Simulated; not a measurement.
# Ho2B2N6, a composed functional: a self-consistent calculation at fixed positions

Program: an electronic-structure code (development build), plane waves with its own PAW datasets. The cell is a known structure type with other elements put in, then strained and with its atoms displaced. It was generated, and needn't be a real material.

## Input

Lengths are in Å, energies in eV and positions fractional. Keys for the starting density, mixing and convergence are left out.

```yaml
crystal:
  lattice:
    - [2.372652, 4.203188, -0.006639]
    - [-2.498852, 4.27605, -0.090351]
    - [0.134523, -2.888259, 5.510644]
  atoms:
    - { symbol: Ho, position: [0.984824, 0.017504, 0.006586] }
    - { symbol: Ho, position: [0.50673, 0.490937, 0.509721] }
    - { symbol: B, position: [0.233621, 0.270982, 0.743169] }
    - { symbol: B, position: [0.745146, 0.750901, 0.251163] }
    - { symbol: "N", position: [0.546283, 0.238935, 0.730959] }
    - { symbol: "N", position: [0.972375, 0.536852, 0.756983] }
    - { symbol: "N", position: [0.237932, 0.958875, 0.744665] }
    - { symbol: "N", position: [0.47066, 0.764114, 0.25402] }
    - { symbol: "N", position: [0.02764, 0.460576, 0.24349] }
    - { symbol: "N", position: [0.730114, 0.04851, 0.25346] }
kpoints:
  mp_grid: { grid: [5, 5, 4], shift: [0.5, 0.0, 0.5] }
magnetization:
  spin_polarized: false
scf:
  occupations: { method: fermi_dirac }
  lower_state_search: "off"
hamiltonian:
  pseudopotentials: { kind: paw }
  xc: { exchange: b88, correlation: pbe }
basis:
  ecutwfc: 420
```

## Result

- Free energy: -25319.9212 eV per cell, -2531.9921 eV per atom (its zero depends on the PAW datasets)
- Energy extrapolated to zero smearing: -25319.4694 eV per cell
- Valence electrons: 78
- k-points at the start of the run: 50
- Spin: not polarised

Electrons near each atom are the smooth valence density's integral over a sphere (radii in Å: Ho 1.40, B 1.15, N 1.02). The spheres may overlap, only waves up to 11 Å⁻¹ are summed, and the values aren't ionic charges.

| Atom | Electrons |
|---|---|
| Ho 1 | 19.34 |
| Ho 2 | 19.40 |
| B 3 | 4.77 |
| B 4 | 5.19 |
| N 5 | 4.94 |
| N 6 | 5.14 |
| N 7 | 4.83 |
| N 8 | 5.02 |
| N 9 | 5.00 |
| N 10 | 4.97 |

Long-wave Fourier components of the smooth valence density, as its integral over the cell times exp(-iG·r), in electrons:

| h k l | d, Å | Re | Im |
|---|---|---|---|
| 0 0 1 | 5.475 | -0.62 | 0.32 |
| 1 1 -1 | 4.125 | 0.41 | -2.26 |
| 0 1 0 | 4.097 | 0.20 | -2.91 |
| 1 0 0 | 4.058 | 0.03 | 2.64 |
| 0 1 -1 | 3.857 | 23.3 | 1.52 |
| 1 1 0 | 3.732 | 22.8 | 0.04 |
| 1 0 -1 | 3.691 | 23.5 | 1.20 |
| 1 1 -2 | 2.982 | 32.7 | 2.95 |
| 1 0 1 | 2.952 | 33.8 | 0.30 |
| 0 1 1 | 2.903 | 31.3 | -1.97 |
| 0 0 2 | 2.737 | 4.04 | -3.32 |
| 0 1 -2 | 2.657 | 1.00 | -2.37 |
| 1 1 1 | 2.569 | -0.95 | 0.42 |
| 1 0 -2 | 2.558 | 0.01 | 0.33 |

This state isn't known to be the ground state.
